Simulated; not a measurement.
# Ni2Cl2Pt2, HSE06: a self-consistent calculation at fixed positions

Program: an electronic-structure code (development build), plane waves with its own PAW datasets. The cell is a known structure type with other elements put in, at an estimated volume. It was generated, and needn't be a real material.

## Input

Lengths are in Å, energies in eV and positions fractional. Keys for the starting density, mixing and convergence are left out.

```yaml
crystal:
  lattice:
    - [3.90668797, 0.0, 0.0]
    - [0.0, 3.41060033, 0.0]
    - [0.0, 0.0, 8.17510722]
  atoms:
    - { symbol: Ni, position: [0.0, 0.5, 0.1148], spin: 2.0 }
    - { symbol: Ni, position: [0.5, 0.0, 0.8852], spin: -2.0 }
    - { symbol: Cl, position: [0.0, 0.0, 0.3279] }
    - { symbol: Cl, position: [0.5, 0.5, 0.6721] }
    - { symbol: Pt, position: [0.0, 0.0, 0.9542] }
    - { symbol: Pt, position: [0.5, 0.5, 0.0458] }
kpoints:
  mp_grid: { grid: [5, 5, 3], shift: [0, 0, 0] }
magnetization:
  spin_polarized: true
scf:
  occupations: { method: fermi_dirac }
hamiltonian:
  pseudopotentials: { kind: paw }
  xc: hse06
basis:
  ecutwfc: 420
```

## Result

- Free energy: -38877.7371 eV per cell, -6479.6229 eV per atom (its zero depends on the PAW datasets)
- Energy extrapolated to zero smearing: -38877.7167 eV per cell
- Valence electrons: 86
- k-points at the start of the run: 18
- Spin: collinear
- Total spin moment of the cell: about 0.0 μB

Electrons near each atom are the smooth valence density's integral over a sphere (radii in Å: Ni 1.38, Cl 1.28, Pt 1.40). The spheres may overlap, only waves up to 11 Å⁻¹ are summed, and the values aren't ionic charges. The spin moments are the program's own, from other spheres that don't overlap.

| Atom | Electrons | Spin moment, μB |
|---|---|---|
| Ni 1 | 19.72 | 1.01 |
| Ni 2 | 19.71 | -1.01 |
| Cl 3 | 6.18 | 0.08 |
| Cl 4 | 6.18 | -0.08 |
| Pt 5 | 18.20 | -0.01 |
| Pt 6 | 18.20 | 0.01 |

Long-wave Fourier components of the smooth valence density, as its integral over the cell times exp(-iG·r), in electrons:

| h k l | d, Å | Re | Im |
|---|---|---|---|
| 0 0 1 | 8.175 | 51.7 | 0.00 |
| 0 0 2 | 4.088 | 21.3 | 0.00 |
| 1 0 1 | 3.525 | 0.00 | -19.6 |
| 1 0 -1 | 3.525 | 0.00 | 19.6 |
| 0 1 1 | 3.148 | 0.00 | 18.0 |
| 0 1 -1 | 3.148 | 0.00 | -18.0 |
| 1 0 2 | 2.824 | 0.00 | -9.91 |
| 1 0 -2 | 2.824 | 0.00 | 9.91 |
| 0 0 3 | 2.725 | 4.76 | 0.00 |
| 0 1 2 | 2.619 | 0.00 | 40.0 |
| 0 1 -2 | 2.619 | 0.00 | -40.0 |
| 1 1 0 | 2.569 | -1.06 | 0.00 |
| 1 -1 0 | 2.569 | -1.06 | 0.00 |
| 1 1 1 | 2.451 | -3.69 | 0.00 |

This state isn't known to be the ground state.
